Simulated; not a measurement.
# Nb3Mn3Ge3CdZn, r2SCAN: a self-consistent calculation at fixed positions

Program: an electronic-structure code (development build), plane waves with its own PAW datasets. The cell is a stack of two films. It was generated, and needn't be a real material.

## Input

Lengths are in Å, energies in eV and positions fractional. Keys for the starting density, mixing and convergence are left out.

```yaml
crystal:
  lattice:
    - [5.912995, -0.109244, -0.099938]
    - [0.068026, -3.718663, 0.046583]
    - [-0.152751, -0.11434, 8.778646]
  atoms:
    - { symbol: Nb, position: [0.470331, 0.354258, 0.096746] }
    - { symbol: Nb, position: [0.10067, 0.348287, 0.389234] }
    - { symbol: Nb, position: [0.600114, 0.358798, 0.491209] }
    - { symbol: Mn, position: [0.136584, 0.857674, 0.08773] }
    - { symbol: Mn, position: [0.25071, 0.866208, 0.60267] }
    - { symbol: Mn, position: [0.758002, 0.86055, 0.260808] }
    - { symbol: Ge, position: [0.891351, 0.848126, 0.548145] }
    - { symbol: Ge, position: [0.38971, 0.854238, 0.32117] }
    - { symbol: Ge, position: [0.887137, 0.358105, 0.083557] }
    - { symbol: Cd, position: [0.82711, 0.608049, 0.868648] }
    - { symbol: Zn, position: [0.32267, 0.105313, 0.872495] }
kpoints:
  mp_grid: { grid: [3, 5, 2], shift: [0.5, 0.5, 0.0] }
magnetization:
  spin_polarized: false
scf:
  occupations: { method: gaussian, width: 0.028 }
  lower_state_search: "off"
hamiltonian:
  pseudopotentials: { kind: paw }
  xc: r2scan
basis:
  ecutwfc: 500
```

## Result

- Free energy: -49897.8152 eV per cell, -4536.1650 eV per atom (its zero depends on the PAW datasets)
- Energy extrapolated to zero smearing: -49897.8130 eV per cell
- Valence electrons: 158
- k-points at the start of the run: 16
- Spin: not polarised

Electrons near each atom are the smooth valence density's integral over a sphere (radii in Å: Nb 1.40, Mn 1.40, Ge 1.40, Cd 1.40, Zn 1.40). The spheres may overlap, only waves up to 11 Å⁻¹ are summed, and the values aren't ionic charges.

| Atom | Electrons |
|---|---|
| Nb 1 | 11.42 |
| Nb 2 | 11.37 |
| Nb 3 | 11.35 |
| Mn 4 | 14.83 |
| Mn 5 | 14.62 |
| Mn 6 | 14.81 |
| Ge 7 | 13.56 |
| Ge 8 | 13.65 |
| Ge 9 | 13.89 |
| Cd 10 | 18.99 |
| Zn 11 | 11.41 |

Long-wave Fourier components of the smooth valence density, as its integral over the cell times exp(-iG·r), in electrons:

| h k l | d, Å | Re | Im |
|---|---|---|---|
| 0 0 1 | 8.773 | 2.37 | -20.9 |
| 1 0 0 | 5.907 | 12.0 | 1.82 |
| 1 0 -1 | 4.981 | 4.70 | -0.03 |
| 1 0 1 | 4.822 | 7.68 | 9.64 |
| 0 0 2 | 4.386 | 17.4 | -1.33 |
| 0 1 0 | 3.716 | 9.19 | 19.8 |
| 1 0 -2 | 3.582 | 17.7 | 6.06 |
| 1 0 2 | 3.464 | 2.97 | -11.7 |
| 0 1 1 | 3.454 | -14.5 | -14.8 |
| 0 1 -1 | 3.389 | -11.4 | -5.95 |
| 1 1 0 | 3.200 | -6.43 | -12.9 |
| 1 -1 0 | 3.094 | -1.03 | -36.3 |
| 1 1 1 | 3.010 | -5.16 | -15.8 |
| 1 1 -1 | 3.002 | -12.5 | -2.99 |

This state isn't known to be the ground state.
